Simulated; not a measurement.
# SrSb2O6N, r2SCANh: a self-consistent calculation at fixed positions

Program: an electronic-structure code (development build), plane waves with its own PAW datasets. The cell is a crystal's, with a point defect. It was generated, and needn't be a real material.

## Input

Lengths are in Å, energies in eV and positions fractional. Keys for the starting density, mixing and convergence are left out.

```yaml
crystal:
  lattice:
    - [2.603618, 4.53269, 0.012795]
    - [-2.719121, 4.599375, -0.066013]
    - [0.080206, -0.03127, 5.401397]
  atoms:
    - { symbol: Sr, position: [0.955598, 0.027427, 0.024051] }
    - { symbol: Sb, position: [0.387349, 0.265429, 0.517516] }
    - { symbol: Sb, position: [0.665084, 0.63625, 0.506012] }
    - { symbol: O, position: [0.391448, 0.628439, 0.304469] }
    - { symbol: O, position: [0.968428, 0.390435, 0.27251] }
    - { symbol: O, position: [0.641158, 0.96263, 0.279516] }
    - { symbol: O, position: [0.058005, 0.565627, 0.672245] }
    - { symbol: O, position: [0.601096, 0.412153, 0.702193] }
    - { symbol: O, position: [0.408492, 0.989971, 0.760153] }
    - { symbol: "N", position: [0.702365, 0.664523, 0.967592] }
kpoints:
  mp_grid: { grid: [2, 2, 2], shift: [0, 0, 0] }
magnetization:
  spin_polarized: false
scf:
  occupations: { method: fermi_dirac }
hamiltonian:
  pseudopotentials: { kind: paw }
  xc: r2scanh
total_charge: 2
basis:
  ecutwfc: 500
```

## Result

The hybrid ran on the mesh above. Its free energy and density were then corrected to a 4×4×4 mesh, by adding the change that an r2SCAN run showed between the two meshes.

- Free energy: -20355.3224 eV per cell, -2035.5322 eV per atom (its zero depends on the PAW datasets)
- Valence electrons: 79
- k-points at the start of the run: 8
- Spin: not polarised

Electrons near each atom are the smooth valence density's integral over a sphere (radii in Å: Sr 1.40, Sb 1.40, O 0.95, N 1.02). The spheres may overlap, only waves up to 11 Å⁻¹ are summed, and the values aren't ionic charges.

| Atom | Electrons |
|---|---|
| Sr 1 | 7.98 |
| Sb 2 | 13.74 |
| Sb 3 | 14.35 |
| O 4 | 5.68 |
| O 5 | 5.64 |
| O 6 | 5.68 |
| O 7 | 5.69 |
| O 8 | 5.90 |
| O 9 | 5.62 |
| N 10 | 3.97 |

Long-wave Fourier components of the smooth valence density, as its integral over the cell times exp(-iG·r), in electrons:

| h k l | d, Å | Re | Im |
|---|---|---|---|
| 0 0 1 | 5.399 | -19.9 | 0.95 |
| 0 1 0 | 4.647 | -10.7 | 1.00 |
| 1 1 0 | 4.565 | -10.9 | -5.07 |
| 1 0 0 | 4.547 | -14.8 | 8.08 |
| 0 1 -1 | 3.578 | 13.7 | 5.41 |
| 1 0 1 | 3.512 | 19.5 | -1.38 |
| 1 1 -1 | 3.505 | 12.3 | 0.00 |
| 0 1 1 | 3.469 | 17.0 | 0.68 |
| 1 1 1 | 3.467 | 9.97 | -4.03 |
| 1 0 -1 | 3.445 | 13.1 | 6.38 |
| 0 0 2 | 2.700 | 1.31 | -2.42 |
| 1 2 0 | 2.670 | 9.25 | 6.92 |
| 1 -1 0 | 2.660 | 8.47 | -2.12 |
| 2 1 0 | 2.614 | 12.6 | 0.51 |

This state isn't known to be the ground state.
